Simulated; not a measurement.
# BeGe2Te4, r2SCANh: a self-consistent calculation at fixed positions

Program: an electronic-structure code (development build), plane waves with its own PAW datasets. The cell is a known structure type with other elements put in, at an estimated volume. It was generated, and needn't be a real material.

## Input

Lengths are in Å, energies in eV and positions fractional. Keys for the starting density, mixing and convergence are left out.

```yaml
crystal:
  lattice:
    - [0.0, 5.825467, 0.0]
    - [5.825467, 0.0, 0.0]
    - [2.912734, 2.912734, -5.821242]
  atoms:
    - { symbol: Be, position: [0.0, 0.0, 0.0] }
    - { symbol: Ge, position: [0.5, 0.5, 0.0] }
    - { symbol: Ge, position: [0.75, 0.25, 0.5] }
    - { symbol: Te, position: [0.37, 0.39, 0.74] }
    - { symbol: Te, position: [0.61, 0.11, 0.26] }
    - { symbol: Te, position: [0.89, 0.87, 0.74] }
    - { symbol: Te, position: [0.13, 0.63, 0.26] }
kpoints:
  mp_grid: { grid: [2, 2, 2], shift: [0, 0, 0] }
magnetization:
  spin_polarized: false
scf:
  occupations: { method: cold, width: 0.0601 }
hamiltonian:
  pseudopotentials: { kind: paw }
  xc: r2scanh
basis:
  ecutwfc: 500
```

## Result

The hybrid ran on the mesh above. Its free energy and density were then corrected to a 4×4×3 mesh, by adding the change that an r2SCAN run showed between the two meshes.

- Free energy: -36676.4865 eV per cell, -5239.4981 eV per atom (its zero depends on the PAW datasets)
- Valence electrons: 94
- k-points at the start of the run: 4
- Spin: not polarised

Electrons near each atom are the smooth valence density's integral over a sphere (radii in Å: Be 1.31, Ge 1.40, Te 1.40). The spheres may overlap, only waves up to 11 Å⁻¹ are summed, and the values aren't ionic charges.

| Atom | Electrons |
|---|---|
| Be 1 | 1.58 |
| Ge 2 | 13.10 |
| Ge 3 | 13.09 |
| Te 4 | 14.23 |
| Te 5 | 14.23 |
| Te 6 | 14.22 |
| Te 7 | 14.22 |

Long-wave Fourier components of the smooth valence density, as its integral over the cell times exp(-iG·r), in electrons:

| h k l | d, Å | Re | Im |
|---|---|---|---|
| 0 0 1 | 5.821 | -2.07 | 0.00 |
| 0 1 0 | 5.210 | -10.8 | -9.57 |
| 0 1 1 | 5.210 | -10.8 | 9.56 |
| 1 0 0 | 5.210 | -10.8 | 9.56 |
| 1 0 1 | 5.210 | -10.8 | -9.56 |
| 1 1 1 | 4.119 | 0.66 | 0.00 |
| 1 -1 0 | 4.119 | 0.66 | 0.00 |
| 1 1 0 | 3.362 | 21.1 | 41.0 |
| 1 -1 1 | 3.362 | 21.1 | 41.0 |
| 1 -1 -1 | 3.362 | 21.1 | -41.0 |
| 1 1 2 | 3.362 | 21.1 | -41.0 |
| 0 1 -1 | 3.230 | -9.42 | 11.5 |
| 1 0 -1 | 3.230 | -9.42 | -11.5 |
| 0 1 2 | 3.230 | -9.41 | -11.5 |

This state isn't known to be the ground state.
